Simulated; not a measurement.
# W2O4, r2SCAN: a self-consistent calculation at fixed positions

Program: an electronic-structure code (development build), plane waves with its own PAW datasets. The cell is a known structure type with other elements put in, at an estimated volume. It was generated, and needn't be a real material.

## Input

Lengths are in Å, energies in eV and positions fractional. Keys for the starting density, mixing and convergence are left out.

```yaml
crystal:
  lattice:
    - [4.6912558, 0.0, 0.0]
    - [0.0, 4.6912558, 0.0]
    - [0.0, 0.0, 3.08380487]
  atoms:
    - { symbol: W, position: [0.0, 0.0, 0.0], spin: 2.0 }
    - { symbol: W, position: [0.5, 0.5, 0.5], spin: 2.0 }
    - { symbol: O, position: [0.304, 0.304, 0.0] }
    - { symbol: O, position: [0.696, 0.696, 0.0] }
    - { symbol: O, position: [0.804, 0.196, 0.5] }
    - { symbol: O, position: [0.196, 0.804, 0.5] }
kpoints:
  mp_grid: { grid: [4, 4, 6], shift: [0.0, 0.0, 0.5] }
magnetization:
  spin_polarized: true
scf:
  occupations: { method: gaussian, width: 0.088 }
hamiltonian:
  pseudopotentials: { kind: paw }
  xc: r2scan
basis:
  ecutwfc: 500
```

## Result

- Free energy: -23069.5082 eV per cell, -3844.9180 eV per atom (its zero depends on the PAW datasets)
- Energy extrapolated to zero smearing: -23069.5035 eV per cell
- Valence electrons: 52
- k-points at the start of the run: 18
- Spin: collinear
- Total spin moment of the cell: about 4.0 μB

Electrons near each atom are the smooth valence density's integral over a sphere (radii in Å: W 1.40, O 0.95). The spheres may overlap, only waves up to 11 Å⁻¹ are summed, and the values aren't ionic charges. The spin moments are the program's own, from other spheres that don't overlap.

| Atom | Electrons | Spin moment, μB |
|---|---|---|
| W 1 | 12.92 | 1.00 |
| W 2 | 12.92 | 1.00 |
| O 3 | 5.86 | 0.04 |
| O 4 | 5.86 | 0.04 |
| O 5 | 5.86 | 0.04 |
| O 6 | 5.86 | 0.04 |

Long-wave Fourier components of the smooth valence density, as its integral over the cell times exp(-iG·r), in electrons:

| h k l | d, Å | Re | Im |
|---|---|---|---|
| 1 1 0 | 3.317 | 18.1 | 0.00 |
| 1 -1 0 | 3.317 | 18.1 | 0.00 |
| 0 1 1 | 2.577 | 6.72 | 0.00 |
| 0 1 -1 | 2.577 | 6.72 | 0.00 |
| 1 0 1 | 2.577 | 6.72 | 0.00 |
| 1 0 -1 | 2.577 | 6.72 | 0.00 |
| 0 2 0 | 2.346 | -0.81 | 0.00 |
| 2 0 0 | 2.346 | -0.81 | 0.00 |
| 1 1 1 | 2.259 | -12.6 | 0.00 |
| 1 1 -1 | 2.259 | -12.6 | 0.00 |
| 1 -1 1 | 2.259 | 12.6 | 0.00 |
| 1 -1 -1 | 2.259 | 12.6 | 0.00 |
| 1 2 0 | 2.098 | 7.77 | 0.00 |
| 1 -2 0 | 2.098 | -7.77 | 0.00 |

This state isn't known to be the ground state.
